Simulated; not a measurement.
# Sc3SnSi, PBE: a self-consistent calculation at fixed positions

Program: an electronic-structure code (development build), plane waves with its own PAW datasets. The cell is a known structure type with other elements put in, at an estimated volume. It was generated, and needn't be a real material.

## Input

Lengths are in Å, energies in eV and positions fractional. Keys for the starting density, mixing and convergence are left out.

```yaml
crystal:
  lattice:
    - [4.755969, 0.0, 0.0]
    - [0.0, 4.755969, 0.0]
    - [0.0, 0.0, 4.755969]
  atoms:
    - { symbol: Sc, position: [0.0, 0.5, 0.5] }
    - { symbol: Sc, position: [0.5, 0.0, 0.5] }
    - { symbol: Sc, position: [0.5, 0.5, 0.0] }
    - { symbol: Sn, position: [0.0, 0.0, 0.0] }
    - { symbol: Si, position: [0.5, 0.5, 0.5] }
kpoints:
  mp_grid: { grid: [4, 4, 4], shift: [0.0, 0.0, 0.0] }
magnetization:
  spin_polarized: false
scf:
  occupations: { method: cold, width: 0.2717 }
  lower_state_search: "off"
hamiltonian:
  pseudopotentials: { kind: paw }
  xc: pbe
basis:
  ecutwfc: 420
```

## Result

- Free energy: -13069.1179 eV per cell, -2613.8236 eV per atom (its zero depends on the PAW datasets)
- Energy extrapolated to zero smearing: -13069.1164 eV per cell
- Valence electrons: 51
- k-points at the start of the run: 10
- Spin: not polarised

Electrons near each atom are the smooth valence density's integral over a sphere (radii in Å: Sc 1.40, Sn 1.40, Si 1.40). The spheres may overlap, only waves up to 11 Å⁻¹ are summed, and the values aren't ionic charges.

| Atom | Electrons |
|---|---|
| Sc 1 | 9.74 |
| Sc 2 | 9.74 |
| Sc 3 | 9.74 |
| Sn 4 | 12.22 |
| Si 5 | 4.20 |

Long-wave Fourier components of the smooth valence density, as its integral over the cell times exp(-iG·r), in electrons:

| h k l | d, Å | Re | Im |
|---|---|---|---|
| 0 0 1 | 4.756 | -0.15 | 0.00 |
| 0 1 0 | 4.756 | -0.15 | 0.00 |
| 1 0 0 | 4.756 | -0.15 | 0.00 |
| 0 1 1 | 3.363 | 3.71 | 0.00 |
| 0 1 -1 | 3.363 | 3.71 | 0.00 |
| 1 0 1 | 3.363 | 3.71 | 0.00 |
| 1 0 -1 | 3.363 | 3.71 | 0.00 |
| 1 1 0 | 3.363 | 3.71 | 0.00 |
| 1 -1 0 | 3.363 | 3.71 | 0.00 |
| 1 1 1 | 2.746 | 24.1 | 0.00 |
| 1 1 -1 | 2.746 | 24.1 | 0.00 |
| 1 -1 1 | 2.746 | 24.1 | 0.00 |
| 1 -1 -1 | 2.746 | 24.1 | 0.00 |
| 0 0 2 | 2.378 | 21.9 | 0.00 |

This state isn't known to be the ground state.
